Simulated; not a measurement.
# GdGe2Co2, PBE +U: a self-consistent calculation at fixed positions

Program: an electronic-structure code (development build), plane waves with its own PAW datasets. The cell is a known structure type with other elements put in, at an estimated volume. It was generated, and needn't be a real material.

## Input

Lengths are in Å, energies in eV and positions fractional. Keys for the starting density, mixing and convergence are left out.

```yaml
crystal:
  lattice:
    - [0.0, 4.0157779, 0.0]
    - [4.0157779, 0.0, 0.0]
    - [2.00788895, 2.00788895, -5.09617219]
  atoms:
    - { symbol: Gd, position: [0.0, 0.0, 0.0], spin: 7.0 }
    - { symbol: Ge, position: [0.3725, 0.3725, 0.255] }
    - { symbol: Ge, position: [0.6275, 0.6275, 0.745] }
    - { symbol: Co, position: [0.75, 0.25, 0.5], spin: -3.0 }
    - { symbol: Co, position: [0.25, 0.75, 0.5], spin: 3.0 }
kpoints:
  mp_grid: { grid: [5, 5, 4], shift: [0.5, 0.5, 0.5] }
magnetization:
  spin_polarized: true
scf:
  occupations: { method: fermi_dirac }
hamiltonian:
  pseudopotentials: { kind: paw }
  xc: pbe
  hubbard:
    projectors: all-electron-ortho-atomic
    sites:
      - { species: Co, l: d, u_eff: 6.77 }
      - { species: Gd, l: f, u_eff: 7.19 }
basis:
  ecutwfc: 420
```

## Result

- Free energy: -28170.6526 eV per cell, -5634.1305 eV per atom (its zero depends on the PAW datasets)
- Energy extrapolated to zero smearing: -28170.6250 eV per cell
- Valence electrons: 80
- k-points at the start of the run: 30
- Spin: collinear
- Total spin moment of the cell: about 7.2 μB

Electrons near each atom are the smooth valence density's integral over a sphere (radii in Å: Gd 1.40, Ge 1.40, Co 1.39). The spheres may overlap, only waves up to 11 Å⁻¹ are summed, and the values aren't ionic charges. The spin moments are the program's own, from other spheres that don't overlap.

| Atom | Electrons | Spin moment, μB |
|---|---|---|
| Gd 1 | 15.72 | 7.10 |
| Ge 2 | 13.36 | -0.01 |
| Ge 3 | 13.36 | -0.01 |
| Co 4 | 16.76 | -1.84 |
| Co 5 | 16.76 | 1.82 |

Long-wave Fourier components of the smooth valence density, as its integral over the cell times exp(-iG·r), in electrons:

| h k l | d, Å | Re | Im |
|---|---|---|---|
| 0 0 1 | 5.096 | -16.6 | 0.00 |
| 0 1 0 | 3.736 | -2.83 | 0.00 |
| 0 1 1 | 3.736 | -2.83 | 0.00 |
| 1 0 0 | 3.736 | -2.83 | 0.00 |
| 1 0 1 | 3.736 | -2.83 | 0.00 |
| 1 1 1 | 2.840 | 4.05 | 0.00 |
| 1 -1 0 | 2.840 | 4.06 | 0.00 |
| 0 1 2 | 2.594 | 22.1 | 0.00 |
| 0 1 -1 | 2.594 | 22.1 | 0.00 |
| 1 0 2 | 2.594 | 22.1 | 0.00 |
| 1 0 -1 | 2.594 | 22.1 | 0.00 |
| 0 0 2 | 2.548 | 14.2 | 0.00 |
| 1 1 0 | 2.481 | 30.6 | 0.00 |
| 1 1 2 | 2.481 | 30.6 | 0.00 |

This state isn't known to be the ground state.
